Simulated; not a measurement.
# Au2Na2S2, r2SCAN: a self-consistent calculation at fixed positions

Program: an electronic-structure code (development build), plane waves with its own PAW datasets. The cell is a known structure type with other elements put in, then strained and with its atoms displaced. It was generated, and needn't be a real material.

## Input

Lengths are in Å, energies in eV and positions fractional. Keys for the starting density, mixing and convergence are left out.

```yaml
crystal:
  lattice:
    - [4.422626, 0.037336, -0.011876]
    - [0.037336, 4.448566, -0.042948]
    - [-0.020033, -0.07245, 7.575305]
  atoms:
    - { symbol: Au, position: [0.794573, 0.314503, 0.503683] }
    - { symbol: Au, position: [0.252575, 0.76238, 0.505786] }
    - { symbol: Na, position: [0.271401, 0.191333, 0.169243] }
    - { symbol: Na, position: [0.780747, 0.701066, 0.897755] }
    - { symbol: S, position: [0.252617, 0.350132, 0.722079] }
    - { symbol: S, position: [0.796363, 0.825499, 0.26605] }
kpoints:
  mp_grid: { grid: [4, 4, 3], shift: [0.0, 0.0, 0.5] }
magnetization:
  spin_polarized: false
scf:
  occupations: { method: fermi_dirac }
  lower_state_search: "off"
hamiltonian:
  pseudopotentials: { kind: paw }
  xc: r2scan
basis:
  ecutwfc: 500
```

## Result

- Free energy: -31117.8763 eV per cell, -5186.3127 eV per atom (its zero depends on the PAW datasets)
- Energy extrapolated to zero smearing: -31117.8686 eV per cell
- Valence electrons: 68
- k-points at the start of the run: 26
- Spin: not polarised

Electrons near each atom are the smooth valence density's integral over a sphere (radii in Å: Au 1.40, Na 1.40, S 1.32). The spheres may overlap, only waves up to 11 Å⁻¹ are summed, and the values aren't ionic charges.

| Atom | Electrons |
|---|---|
| Au 1 | 17.70 |
| Au 2 | 17.73 |
| Na 3 | 8.19 |
| Na 4 | 8.18 |
| S 5 | 5.22 |
| S 6 | 5.18 |

Long-wave Fourier components of the smooth valence density, as the integral over the cell of the density times exp(-iG·r), in electrons:

| h k l | d, Å | Re | Im |
|---|---|---|---|
| 0 0 1 | 7.574 | -25.8 | -1.33 |
| 0 1 0 | 4.447 | -4.90 | 1.72 |
| 1 0 0 | 4.422 | 5.53 | -0.77 |
| 0 1 -1 | 3.868 | 8.17 | 8.96 |
| 1 0 -1 | 3.827 | 0.09 | 2.38 |
| 1 0 1 | 3.811 | -6.22 | 3.64 |
| 0 1 1 | 3.804 | 0.07 | -6.11 |
| 0 0 2 | 3.787 | 18.8 | -1.42 |
| 1 1 0 | 3.162 | 4.08 | -7.56 |
| 1 -1 0 | 3.110 | -7.33 | -6.62 |
| 1 1 -1 | 2.936 | -27.8 | 4.52 |
| 0 1 -2 | 2.911 | 6.64 | 8.89 |
| 1 1 1 | 2.901 | -28.5 | 8.71 |
| 1 -1 1 | 2.887 | 27.7 | -4.90 |

This state isn't known to be the ground state.
